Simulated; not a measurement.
# Rb4Na4S4, PBE: a self-consistent calculation at fixed positions

Program: an electronic-structure code (development build), plane waves with its own PAW datasets. The cell is strained, with displaced atoms. It was generated, and needn't be a real material.

## Input

Lengths are in Å, energies in eV and positions fractional. Keys for the starting density, mixing and convergence are left out.

```yaml
crystal:
  lattice:
    - [4.707279, 0.137753, -7.27916]
    - [0.084027, 4.644389, -0.033377]
    - [4.7136, 0.030301, 7.283087]
  atoms:
    - { symbol: Rb, position: [0.189503, 0.501169, 0.821775] }
    - { symbol: Rb, position: [0.653075, 0.495393, 0.32624] }
    - { symbol: Rb, position: [0.059787, 0.995261, 0.442743] }
    - { symbol: Rb, position: [0.586361, 0.041231, 0.943529] }
    - { symbol: Na, position: [0.999026, 0.990647, 0.002283] }
    - { symbol: Na, position: [0.505317, 0.014493, 0.490122] }
    - { symbol: Na, position: [0.219762, 0.488952, 0.22031] }
    - { symbol: Na, position: [0.758109, 0.501656, 0.722169] }
    - { symbol: S, position: [0.401223, 0.497304, 0.633061] }
    - { symbol: S, position: [0.897027, 0.484881, 0.125126] }
    - { symbol: S, position: [0.35971, 0.958285, 0.14407] }
    - { symbol: S, position: [0.864021, 0.968028, 0.648164] }
kpoints:
  mp_grid: { grid: [3, 4, 3], shift: [0.5, 0.5, 0.5] }
magnetization:
  spin_polarized: false
scf:
  occupations: { method: fermi_dirac }
  lower_state_search: "off"
hamiltonian:
  pseudopotentials: { kind: paw }
  xc: pbe
basis:
  ecutwfc: 420
```

## Result

- Free energy: -22635.2280 eV per cell, -1886.2690 eV per atom (its zero depends on the PAW datasets)
- Energy extrapolated to zero smearing: -22635.2280 eV per cell
- Valence electrons: 96
- k-points at the start of the run: 18
- Spin: not polarised

Electrons near each atom are the smooth valence density's integral over a sphere (radii in Å: Rb 1.40, Na 1.40, S 1.32). The spheres may overlap, only waves up to 11 Å⁻¹ are summed, and the values aren't ionic charges.

| Atom | Electrons |
|---|---|
| Rb 1 | 7.51 |
| Rb 2 | 7.49 |
| Rb 3 | 7.50 |
| Rb 4 | 7.49 |
| Na 5 | 8.34 |
| Na 6 | 8.33 |
| Na 7 | 8.38 |
| Na 8 | 8.38 |
| S 9 | 5.27 |
| S 10 | 5.30 |
| S 11 | 5.32 |
| S 12 | 5.34 |

Long-wave Fourier components of the smooth valence density, as the integral over the cell of the density times exp(-iG·r), in electrons:

| h k l | d, Å | Re | Im |
|---|---|---|---|
| 0 0 1 | 7.912 | 0.25 | -0.27 |
| 1 0 0 | 7.902 | 1.04 | 0.79 |
| 1 0 -1 | 7.280 | 17.8 | -3.49 |
| 1 0 1 | 4.708 | 0.47 | -3.16 |
| 0 1 0 | 4.642 | -0.43 | -0.64 |
| 1 0 -2 | 4.316 | -0.19 | 4.03 |
| 2 0 -1 | 4.312 | 1.95 | 3.16 |
| 1 1 0 | 4.071 | 0.98 | 3.55 |
| 0 1 1 | 4.043 | -0.45 | -1.29 |
| 0 1 -1 | 3.965 | 0.11 | 0.32 |
| 0 0 2 | 3.956 | 0.15 | -4.02 |
| 2 0 0 | 3.951 | 2.35 | -4.57 |
| 1 1 -1 | 3.940 | 2.69 | 2.97 |
| 1 -1 0 | 3.938 | -0.67 | -0.70 |

This state isn't known to be the ground state.
